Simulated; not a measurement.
# NbRu, PBEsol: a self-consistent calculation at fixed positions

Program: an electronic-structure code (development build), plane waves with its own PAW datasets. The cell matches entry 1538200 of the Crystallography Open Database, at 0.966 times its volume per atom.

## Input

Lengths are in Å, energies in eV and positions fractional. Keys for the starting density, mixing and convergence are left out.

```yaml
crystal:
  lattice:
    - [2.96567653, 0.0, 0.0]
    - [0.0, 2.96567653, 0.0]
    - [0.0, 0.0, 3.34132889]
  atoms:
    - { symbol: Nb, position: [0.0, 0.0, 0.0] }
    - { symbol: Ru, position: [0.5, 0.5, 0.5] }
kpoints:
  mp_grid: { grid: [6, 6, 5], shift: [0.5, 0.5, 0.0] }
magnetization:
  spin_polarized: false
scf:
  occupations: { method: fermi_dirac }
  lower_state_search: "off"
hamiltonian:
  pseudopotentials: { kind: paw }
  xc: pbesol
basis:
  ecutwfc: 420
```

## Result

- Free energy: -10312.2528 eV per cell, -5156.1264 eV per atom (its zero depends on the PAW datasets)
- Energy extrapolated to zero smearing: -10312.2147 eV per cell
- Valence electrons: 29
- k-points at the start of the run: 18
- Spin: not polarised

Electrons near each atom are the smooth valence density's integral over a sphere (radii in Å: Nb 1.40, Ru 1.40). The spheres may overlap, only waves up to 11 Å⁻¹ are summed, and the values aren't ionic charges.

| Atom | Electrons |
|---|---|
| Nb 1 | 11.70 |
| Ru 2 | 15.53 |

Long-wave Fourier components of the smooth valence density, as its integral over the cell times exp(-iG·r), in electrons:

| h k l | d, Å | Re | Im |
|---|---|---|---|
| 0 0 1 | 3.341 | -3.01 | 0.00 |
| 0 1 0 | 2.966 | -2.86 | 0.00 |
| 1 0 0 | 2.966 | -2.86 | 0.00 |
| 0 1 1 | 2.218 | 11.2 | 0.00 |
| 0 1 -1 | 2.218 | 11.2 | 0.00 |
| 1 0 1 | 2.218 | 11.2 | 0.00 |
| 1 0 -1 | 2.218 | 11.2 | 0.00 |
| 1 1 0 | 2.097 | 10.2 | 0.00 |
| 1 -1 0 | 2.097 | 10.2 | 0.00 |
| 1 1 1 | 1.776 | -1.71 | 0.00 |
| 1 1 -1 | 1.776 | -1.71 | 0.00 |
| 1 -1 1 | 1.776 | -1.71 | 0.00 |
| 1 -1 -1 | 1.776 | -1.71 | 0.00 |
| 0 0 2 | 1.671 | 6.45 | 0.00 |

This state isn't known to be the ground state.
